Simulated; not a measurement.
# Si4Hf4Pt4, r2SCAN: a self-consistent calculation at fixed positions

Program: an electronic-structure code (development build), plane waves with its own PAW datasets. The cell is strained, with displaced atoms. It was generated, and needn't be a real material.

## Input

Lengths are in Å, energies in eV and positions fractional. Keys for the starting density, mixing and convergence are left out.

```yaml
crystal:
  lattice:
    - [6.681466, 0.048078, 0.135816]
    - [0.028506, 3.853192, -0.084293]
    - [0.155662, -0.162943, 7.537295]
  atoms:
    - { symbol: Si, position: [0.769735, 0.253121, 0.624676] }
    - { symbol: Si, position: [0.71, 0.792731, 0.124309] }
    - { symbol: Si, position: [0.25366, 0.251801, 0.884411] }
    - { symbol: Si, position: [0.236667, 0.787773, 0.367543] }
    - { symbol: Hf, position: [0.037875, 0.247236, 0.178975] }
    - { symbol: Hf, position: [0.472683, 0.708403, 0.677459] }
    - { symbol: Hf, position: [0.511271, 0.244643, 0.31855] }
    - { symbol: Hf, position: [0.981823, 0.735875, 0.828394] }
    - { symbol: Pt, position: [0.163521, 0.23133, 0.57358] }
    - { symbol: Pt, position: [0.351102, 0.753005, 0.057045] }
    - { symbol: Pt, position: [0.655774, 0.290832, 0.951343] }
    - { symbol: Pt, position: [0.870789, 0.752317, 0.434759] }
kpoints:
  mp_grid: { grid: [3, 5, 3], shift: [0.0, 0.5, 0.5] }
magnetization:
  spin_polarized: false
scf:
  occupations: { method: fermi_dirac }
  lower_state_search: "off"
hamiltonian:
  pseudopotentials: { kind: paw }
  xc: r2scan
basis:
  ecutwfc: 500
```

## Result

- Free energy: -115648.0071 eV per cell, -9637.3339 eV per atom (its zero depends on the PAW datasets)
- Energy extrapolated to zero smearing: -115647.9626 eV per cell
- Valence electrons: 192
- k-points at the start of the run: 23
- Spin: not polarised

Electrons near each atom are the smooth valence density's integral over a sphere (radii in Å: Si 1.40, Hf 1.40, Pt 1.40). The spheres may overlap, only waves up to 11 Å⁻¹ are summed, and the values aren't ionic charges.

| Atom | Electrons |
|---|---|
| Si 1 | 3.79 |
| Si 2 | 4.04 |
| Si 3 | 4.04 |
| Si 4 | 4.11 |
| Hf 5 | 24.03 |
| Hf 6 | 23.97 |
| Hf 7 | 24.09 |
| Hf 8 | 24.00 |
| Pt 9 | 17.35 |
| Pt 10 | 17.43 |
| Pt 11 | 17.35 |
| Pt 12 | 17.25 |

Long-wave Fourier components of the smooth valence density, as the integral over the cell of the density times exp(-iG·r), in electrons:

| h k l | d, Å | Re | Im |
|---|---|---|---|
| 0 0 1 | 7.527 | 2.66 | -1.07 |
| 1 0 0 | 6.677 | 0.27 | -7.05 |
| 1 0 1 | 5.101 | 4.91 | 2.70 |
| 1 0 -1 | 4.895 | 5.52 | 0.89 |
| 0 1 0 | 3.850 | -6.40 | -0.39 |
| 0 0 2 | 3.764 | -11.2 | -1.49 |
| 0 1 -1 | 3.490 | 42.0 | 8.31 |
| 0 1 1 | 3.368 | -47.2 | -7.35 |
| 1 1 0 | 3.358 | 3.42 | -0.90 |
| 2 0 0 | 3.338 | 50.7 | 0.48 |
| 1 0 2 | 3.338 | -29.1 | 7.21 |
| 1 -1 0 | 3.312 | 6.82 | -5.42 |
| 1 0 -2 | 3.222 | 29.2 | -0.58 |
| 2 0 1 | 3.100 | -5.17 | -7.18 |

This state isn't known to be the ground state.
